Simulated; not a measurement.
# CaSi2, PBE0: a self-consistent calculation at fixed positions

Program: an electronic-structure code (development build), plane waves with its own PAW datasets. The cell is strained, with displaced atoms. It was generated, and needn't be a real material.

## Input

Lengths are in Å, energies in eV and positions fractional. Keys for the starting density, mixing and convergence are left out.

```yaml
crystal:
  lattice:
    - [3.801303, 0.010913, 0.004514]
    - [-1.891201, 3.316877, 0.011162]
    - [0.006097, 0.020929, 5.141909]
  atoms:
    - { symbol: Ca, position: [0.109126, 0.044823, 0.979312] }
    - { symbol: Si, position: [0.273319, 0.63329, 0.465257] }
    - { symbol: Si, position: [0.753121, 0.427507, 0.592773] }
kpoints:
  mp_grid: { grid: [4, 4, 2], shift: [0, 0, 0] }
magnetization:
  spin_polarized: false
scf:
  occupations: { method: cold, width: 0.0135 }
hamiltonian:
  pseudopotentials: { kind: paw }
  xc: pbe0
basis:
  ecutwfc: 420
```

## Result

The hybrid ran on the mesh above. Its free energy and density were then corrected to a 5×5×4 mesh, by adding the change that a PBE run showed between the two meshes.

- Free energy: -3089.0361 eV per cell, -1029.6787 eV per atom (its zero depends on the PAW datasets)
- Valence electrons: 18
- k-points at the start of the run: 20
- Spin: not polarised

Electrons near each atom are the smooth valence density's integral over a sphere (radii in Å: Ca 1.40, Si 1.40). The spheres may overlap, only waves up to 11 Å⁻¹ are summed, and the values aren't ionic charges.

| Atom | Electrons |
|---|---|
| Ca 1 | 8.43 |
| Si 2 | 3.80 |
| Si 3 | 3.86 |

Long-wave Fourier components of the smooth valence density, as its integral over the cell times exp(-iG·r), in electrons:

| h k l | d, Å | Re | Im |
|---|---|---|---|
| 0 0 1 | 5.142 | 2.96 | 1.93 |
| 0 1 0 | 3.322 | 3.50 | -1.25 |
| 1 0 0 | 3.308 | 4.50 | -3.79 |
| 1 -1 0 | 3.291 | 3.85 | -2.57 |
| 0 1 1 | 2.801 | 6.86 | -1.45 |
| 1 0 1 | 2.789 | 3.72 | -2.56 |
| 0 1 -1 | 2.780 | 5.59 | -2.10 |
| 1 -1 -1 | 2.775 | 4.75 | -2.58 |
| 1 0 -1 | 2.774 | 4.24 | -3.71 |
| 1 -1 1 | 2.770 | 6.55 | -1.54 |
| 0 0 2 | 2.571 | 5.39 | 0.97 |
| 0 1 2 | 2.041 | 3.63 | -0.02 |
| 1 0 2 | 2.036 | 3.50 | -1.61 |
| 1 -1 -2 | 2.028 | 2.84 | -2.28 |

This state isn't known to be the ground state.
